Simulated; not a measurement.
# As2Cs2H4O8, RPBE: a self-consistent calculation at fixed positions

Program: an electronic-structure code (development build), plane waves with its own PAW datasets. The cell matches entry 1530078 of the Crystallography Open Database, at 1.039 times its volume per atom.

## Input

Lengths are in Å, energies in eV and positions fractional. Keys for the starting density, mixing and convergence are left out.

```yaml
crystal:
  lattice:
    - [0.0, 5.622685, 3.985457]
    - [0.0, -5.622685, 3.985457]
    - [5.831832, 0.0, -3.985457]
  atoms:
    - { symbol: As, position: [0.0, 0.0, 0.0] }
    - { symbol: As, position: [0.75, 0.25, 0.5] }
    - { symbol: Cs, position: [0.4877, 0.4877, 0.0] }
    - { symbol: Cs, position: [0.2377, 0.7377, 0.5] }
    - { symbol: H, position: [0.0057, 0.6463, 0.9194] }
    - { symbol: H, position: [0.7269, 0.0863, 0.0806] }
    - { symbol: H, position: [0.8363, 0.9769, 0.5806] }
    - { symbol: H, position: [0.3963, 0.2557, 0.4194] }
    - { symbol: O, position: [0.2167, 0.2729, 0.2388] }
    - { symbol: O, position: [0.0341, 0.9779, 0.7612] }
    - { symbol: O, position: [0.7279, 0.2841, 0.2612] }
    - { symbol: O, position: [0.0229, 0.4667, 0.7388] }
    - { symbol: O, position: [0.0244, 0.7852, 0.0554] }
    - { symbol: O, position: [0.7298, 0.969, 0.9446] }
    - { symbol: O, position: [0.719, 0.9798, 0.4446] }
    - { symbol: O, position: [0.5352, 0.2744, 0.5554] }
kpoints:
  mp_grid: { grid: [3, 3, 3], shift: [0.0, 0.0, 0.5] }
magnetization:
  spin_polarized: false
scf:
  occupations: { method: gaussian, width: 0.1439 }
  lower_state_search: "off"
hamiltonian:
  pseudopotentials: { kind: paw }
  xc: rpbe
basis:
  ecutwfc: 420
```

## Result

- Free energy: -25704.1043 eV per cell, -1606.5065 eV per atom (its zero depends on the PAW datasets)
- Energy extrapolated to zero smearing: -25704.1043 eV per cell
- Valence electrons: 100
- k-points at the start of the run: 8
- Spin: not polarised

Electrons near each atom are the smooth valence density's integral over a sphere (radii in Å: As 1.40, Cs 1.40, H 0.66, O 0.95). The spheres may overlap, only waves up to 11 Å⁻¹ are summed, and the values aren't ionic charges.

| Atom | Electrons |
|---|---|
| As 1 | 16.41 |
| As 2 | 16.41 |
| Cs 3 | 6.70 |
| Cs 4 | 6.70 |
| H 5 | 0.90 |
| H 6 | 0.90 |
| H 7 | 0.90 |
| H 8 | 0.90 |
| O 9 | 5.71 |
| O 10 | 5.71 |
| O 11 | 5.71 |
| O 12 | 5.71 |
| O 13 | 5.92 |
| O 14 | 5.92 |
| O 15 | 5.92 |
| O 16 | 5.92 |

Long-wave Fourier components of the smooth valence density, as its integral over the cell times exp(-iG·r), in electrons:

| h k l | d, Å | Re | Im |
|---|---|---|---|
| 0 1 0 | 5.680 | 16.4 | -17.3 |
| 0 1 -1 | 5.680 | 17.3 | 16.4 |
| 1 0 0 | 5.680 | 17.3 | 16.4 |
| 1 0 -1 | 5.680 | 16.4 | -17.3 |
| 1 -1 1 | 4.048 | 33.8 | 0.00 |
| 1 -1 -1 | 4.048 | 33.8 | 0.00 |
| 0 1 1 | 3.337 | 2.27 | 17.3 |
| 0 1 -2 | 3.337 | 17.3 | -2.27 |
| 1 0 1 | 3.337 | 17.3 | -2.27 |
| 1 0 -2 | 3.337 | 2.27 | 17.3 |
| 1 1 0 | 3.291 | 27.8 | 19.4 |
| 1 1 -2 | 3.291 | 27.8 | 19.4 |
| 1 -2 0 | 3.257 | 17.3 | -1.25 |
| 1 -2 1 | 3.257 | 1.25 | 17.3 |

This state isn't known to be the ground state.
